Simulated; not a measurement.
# Ni10Eu2, PBE: a self-consistent calculation at fixed positions

Program: an electronic-structure code (development build), plane waves with its own PAW datasets. The cell is a slab in vacuum. It was generated, and needn't be a real material.

## Input

Lengths are in Å, energies in eV and positions fractional. Keys for the starting density, mixing and convergence are left out.

```yaml
crystal:
  lattice:
    - [3.862449, 0.0, 0.0]
    - [-0.057603, -4.836637, 0.0]
    - [0.0, 0.0, 16.509932]
  atoms:
    - { symbol: Ni, position: [0.989233, 0.591118, 0.130126] }
    - { symbol: Ni, position: [0.984397, 0.083695, 0.374062] }
    - { symbol: Ni, position: [0.997294, 0.091597, 0.212295] }
    - { symbol: Ni, position: [0.979675, 0.593157, 0.468038] }
    - { symbol: Eu, position: [0.005191, 0.081702, 0.044269] }
    - { symbol: Eu, position: [0.978222, 0.572007, 0.297887] }
    - { symbol: Ni, position: [0.48416, 0.832951, 0.167297] }
    - { symbol: Ni, position: [0.478954, 0.334736, 0.419533] }
    - { symbol: Ni, position: [0.491535, 0.580742, 0.041865] }
    - { symbol: Ni, position: [0.485697, 0.083131, 0.293968] }
    - { symbol: Ni, position: [0.496426, 0.341505, 0.169935] }
    - { symbol: Ni, position: [0.49483, 0.835868, 0.42215] }
kpoints:
  mp_grid: { grid: [5, 4, 1], shift: [0.0, 0.0, 0.0] }
magnetization:
  spin_polarized: false
scf:
  occupations: { method: fermi_dirac }
  lower_state_search: "off"
hamiltonian:
  pseudopotentials: { kind: paw }
  xc: pbe
basis:
  ecutwfc: 420
```

## Result

- Free energy: -75915.6400 eV per cell, -6326.3033 eV per atom (its zero depends on the PAW datasets)
- Energy extrapolated to zero smearing: -75914.5251 eV per cell
- Valence electrons: 214
- k-points at the start of the run: 11
- Spin: not polarised

Electrons near each atom are the smooth valence density's integral over a sphere (radii in Å: Ni 1.38, Eu 1.40). The spheres may overlap, only waves up to 11 Å⁻¹ are summed, and the values aren't ionic charges.

| Atom | Electrons |
|---|---|
| Ni 1 | 17.99 |
| Ni 2 | 17.93 |
| Ni 3 | 18.02 |
| Ni 4 | 17.44 |
| Eu 5 | 14.81 |
| Eu 6 | 14.94 |
| Ni 7 | 17.99 |
| Ni 8 | 17.74 |
| Ni 9 | 17.54 |
| Ni 10 | 18.02 |
| Ni 11 | 17.99 |
| Ni 12 | 17.75 |

Long-wave Fourier components of the smooth valence density, as its integral over the cell times exp(-iG·r), in electrons:

| h k l | d, Å | Re | Im |
|---|---|---|---|
| 0 0 1 | 16.510 | -4.15 | -137 |
| 0 0 2 | 8.255 | 0.57 | -0.75 |
| 0 0 3 | 5.503 | -16.6 | -52.6 |
| 0 1 0 | 4.837 | -0.77 | 0.28 |
| 0 1 1 | 4.642 | -14.0 | -8.02 |
| 0 1 -1 | 4.642 | 1.85 | 14.3 |
| 0 1 2 | 4.173 | -15.5 | 36.4 |
| 0 1 -2 | 4.173 | -38.1 | 1.38 |
| 0 0 4 | 4.128 | -13.5 | 31.0 |
| 1 0 0 | 3.862 | -6.84 | -0.58 |
| 1 0 1 | 3.761 | -2.88 | 3.18 |
| 1 0 -1 | 3.761 | -1.96 | -7.42 |
| 0 1 3 | 3.633 | 34.0 | 5.07 |
| 0 1 -3 | 3.633 | 5.80 | -33.4 |

This state isn't known to be the ground state.
